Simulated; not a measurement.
# SrTl, PBE: a self-consistent calculation at fixed positions

Program: an electronic-structure code (development build), plane waves with its own PAW datasets. The cell is strained, with displaced atoms. It was generated, and needn't be a real material.

## Input

Lengths are in Å, energies in eV and positions fractional. Keys for the starting density, mixing and convergence are left out.

```yaml
crystal:
  lattice:
    - [4.057464, -0.057098, 0.008316]
    - [-0.057098, 4.065482, 0.014298]
    - [0.008316, 0.014298, 4.0342]
  atoms:
    - { symbol: Sr, position: [0.001197, 0.998119, 0.036027] }
    - { symbol: Tl, position: [0.516327, 0.482121, 0.518744] }
kpoints:
  mp_grid: { grid: [5, 5, 5], shift: [0.5, 0.5, 0.5] }
magnetization:
  spin_polarized: false
scf:
  occupations: { method: methfessel_paxton, width: 0.0396 }
  lower_state_search: "off"
hamiltonian:
  pseudopotentials: { kind: paw }
  xc: pbe
basis:
  ecutwfc: 420
```

## Result

- Free energy: -14989.2024 eV per cell, -7494.6012 eV per atom (its zero depends on the PAW datasets)
- Energy extrapolated to zero smearing: -14989.2020 eV per cell
- Valence electrons: 23
- k-points at the start of the run: 63
- Spin: not polarised

Electrons near each atom are the smooth valence density's integral over a sphere (radii in Å: Sr 1.40, Tl 1.40). The spheres may overlap, only waves up to 11 Å⁻¹ are summed, and the values aren't ionic charges.

| Atom | Electrons |
|---|---|
| Sr 1 | 8.03 |
| Tl 2 | 11.31 |

Long-wave Fourier components of the smooth valence density, as its integral over the cell times exp(-iG·r), in electrons:

| h k l | d, Å | Re | Im |
|---|---|---|---|
| 0 1 0 | 4.064 | -2.82 | -0.94 |
| 1 0 0 | 4.056 | -2.83 | 0.88 |
| 0 0 1 | 4.034 | -2.96 | -0.32 |
| 1 -1 0 | 2.912 | 10.9 | -1.51 |
| 0 1 1 | 2.873 | 10.8 | -0.96 |
| 1 0 1 | 2.866 | 10.6 | -2.43 |
| 1 0 -1 | 2.854 | 10.7 | 1.03 |
| 0 1 -1 | 2.853 | 10.5 | 2.50 |
| 1 1 0 | 2.831 | 10.7 | 0.08 |
| 1 -1 -1 | 2.364 | -1.68 | 1.18 |
| 1 -1 1 | 2.359 | -1.45 | 0.81 |
| 1 1 1 | 2.326 | -1.65 | -0.20 |
| 1 1 -1 | 2.309 | -1.63 | 0.13 |
| 0 2 0 | 2.032 | 6.22 | 0.93 |

This state isn't known to be the ground state.
